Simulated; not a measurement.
# ZrCs2Cl5Be, a composed functional: a self-consistent calculation at fixed positions

Program: an electronic-structure code (development build), plane waves with its own PAW datasets. The cell is a crystal's, with a point defect. It was generated, and needn't be a real material.

## Input

Lengths are in Å, energies in eV and positions fractional. Keys for the starting density, mixing and convergence are left out.

```yaml
crystal:
  lattice:
    - [-0.030335, 5.166649, 5.249525]
    - [5.249421, -0.037512, 5.256702]
    - [5.255703, 5.180108, -0.043794]
  atoms:
    - { symbol: Zr, position: [0.988752, 0.000198, 0.011436] }
    - { symbol: Cs, position: [0.251886, 0.258079, 0.228653] }
    - { symbol: Cs, position: [0.76032, 0.737474, 0.758141] }
    - { symbol: Cl, position: [0.786919, 0.181081, 0.247391] }
    - { symbol: Cl, position: [0.192463, 0.818574, 0.213736] }
    - { symbol: Be, position: [0.197493, 0.796005, 0.762628] }
    - { symbol: Cl, position: [0.741249, 0.218614, 0.827196] }
    - { symbol: Cl, position: [0.204405, 0.259105, 0.778728] }
    - { symbol: Cl, position: [0.743921, 0.782243, 0.227938] }
kpoints:
  mp_grid: { grid: [3, 3, 3], shift: [0.5, 0.0, 0.5] }
magnetization:
  spin_polarized: false
scf:
  occupations: { method: fermi_dirac }
  lower_state_search: "off"
hamiltonian:
  pseudopotentials: { kind: paw }
  xc: { exchange: rpw86, correlation: vwn5 }
total_charge: 2
basis:
  ecutwfc: 420
```

## Result

- Free energy: -21528.3840 eV per cell, -2392.0427 eV per atom (its zero depends on the PAW datasets)
- Energy extrapolated to zero smearing: -21528.2669 eV per cell
- Valence electrons: 65
- k-points at the start of the run: 14
- Spin: not polarised

Electrons near each atom are the smooth valence density's integral over a sphere (radii in Å: Zr 1.40, Cs 1.40, Cl 1.28, Be 1.31). The spheres may overlap, only waves up to 11 Å⁻¹ are summed, and the values aren't ionic charges.

| Atom | Electrons |
|---|---|
| Zr 1 | 10.62 |
| Cs 2 | 6.63 |
| Cs 3 | 6.63 |
| Cl 4 | 6.30 |
| Cl 5 | 6.40 |
| Be 6 | 1.11 |
| Cl 7 | 6.28 |
| Cl 8 | 6.17 |
| Cl 9 | 6.18 |

Long-wave Fourier components of the smooth valence density, as its integral over the cell times exp(-iG·r), in electrons:

| h k l | d, Å | Re | Im |
|---|---|---|---|
| 0 0 1 | 6.080 | 17.0 | -6.02 |
| 0 1 0 | 6.071 | 16.1 | -4.96 |
| 1 0 0 | 6.059 | 14.9 | 6.06 |
| 1 1 1 | 6.013 | 13.0 | -4.79 |
| 1 1 0 | 5.275 | 3.45 | 2.76 |
| 0 1 1 | 5.268 | 13.2 | -7.64 |
| 1 0 1 | 5.192 | 4.98 | -0.20 |
| 1 0 -1 | 3.740 | 10.7 | 2.41 |
| 0 1 -1 | 3.718 | 4.67 | 2.86 |
| 1 2 1 | 3.714 | 11.6 | -2.46 |
| 1 -1 0 | 3.706 | 12.7 | 2.41 |
| 1 1 2 | 3.689 | 12.0 | 0.28 |
| 2 1 1 | 3.682 | 3.68 | -2.53 |
| 1 1 -1 | 3.189 | 5.82 | 4.94 |

This state isn't known to be the ground state.
